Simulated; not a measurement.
# Bi2Ag2Eu2, a composed functional: a self-consistent calculation at fixed positions

Program: an electronic-structure code (development build), plane waves with its own PAW datasets. The cell is strained, with displaced atoms. It was generated, and needn't be a real material.

## Input

Lengths are in Å, energies in eV and positions fractional. Keys for the starting density, mixing and convergence are left out.

```yaml
crystal:
  lattice:
    - [4.716698, 0.115398, -0.049932]
    - [-2.258412, 4.229779, -0.016924]
    - [-0.083328, -0.080722, 8.00575]
  atoms:
    - { symbol: Bi, position: [0.386382, 0.675589, 0.278421], spin: 0.0 }
    - { symbol: Bi, position: [0.644344, 0.338313, 0.717662], spin: 0.0 }
    - { symbol: Ag, position: [0.275213, 0.670843, 0.744016], spin: 0.0 }
    - { symbol: Ag, position: [0.660133, 0.350186, 0.252741], spin: 0.0 }
    - { symbol: Eu, position: [0.994375, 0.038093, 0.970797], spin: 7.0 }
    - { symbol: Eu, position: [0.040458, 0.028978, 0.473129], spin: 7.0 }
kpoints:
  mp_grid: { grid: [3, 3, 1], shift: [0, 0, 0] }
magnetization:
  spin_polarized: true
scf:
  occupations: { method: fermi_dirac }
hamiltonian:
  pseudopotentials: { kind: paw }
  xc:
    exchange: pbe
    correlation: pbe
    exx: { coeff: 0.46, omega: 0.319 }
basis:
  ecutwfc: 420
```

## Result

The hybrid ran on the mesh above. Its free energy and density were then corrected to a 4×4×3 mesh, by adding the change that a PBE run showed between the two meshes.

- Free energy: -57545.0271 eV per cell, -9590.8378 eV per atom (its zero depends on the PAW datasets)
- Valence electrons: 102
- k-points at the start of the run: 5
- Spin: collinear
- Total spin moment of the cell: about 13.9 μB

Electrons near each atom are the smooth valence density's integral over a sphere (radii in Å: Bi 1.40, Ag 1.40, Eu 1.40). The spheres may overlap, only waves up to 11 Å⁻¹ are summed, and the values aren't ionic charges. The spin moments are the program's own, from other spheres that don't overlap.

| Atom | Electrons | Spin moment, μB |
|---|---|---|
| Bi 1 | 13.14 | -0.04 |
| Bi 2 | 13.07 | -0.05 |
| Ag 3 | 18.18 | 0.00 |
| Ag 4 | 18.26 | -0.01 |
| Eu 5 | 14.83 | 6.99 |
| Eu 6 | 14.93 | 6.97 |

Long-wave Fourier components of the smooth valence density, as its integral over the cell times exp(-iG·r), in electrons:

| h k l | d, Å | Re | Im |
|---|---|---|---|
| 0 0 1 | 8.003 | -6.20 | 0.14 |
| 0 1 0 | 4.283 | -2.62 | -3.68 |
| 1 0 0 | 4.214 | -0.97 | -3.46 |
| 1 -1 0 | 4.048 | 0.08 | -2.11 |
| 0 0 2 | 4.002 | -26.3 | 7.28 |
| 0 1 -1 | 3.807 | 9.54 | -1.83 |
| 1 0 -1 | 3.772 | -9.04 | -3.90 |
| 0 1 1 | 3.747 | -5.48 | 0.27 |
| 1 0 1 | 3.687 | 15.1 | 10.2 |
| 1 -1 -1 | 3.625 | 5.87 | 10.8 |
| 1 -1 1 | 3.600 | -3.58 | -3.01 |
| 0 1 -2 | 2.952 | 40.6 | -12.2 |
| 1 0 -2 | 2.942 | 32.8 | -7.40 |
| 0 1 2 | 2.897 | 35.1 | 2.01 |

This state isn't known to be the ground state.
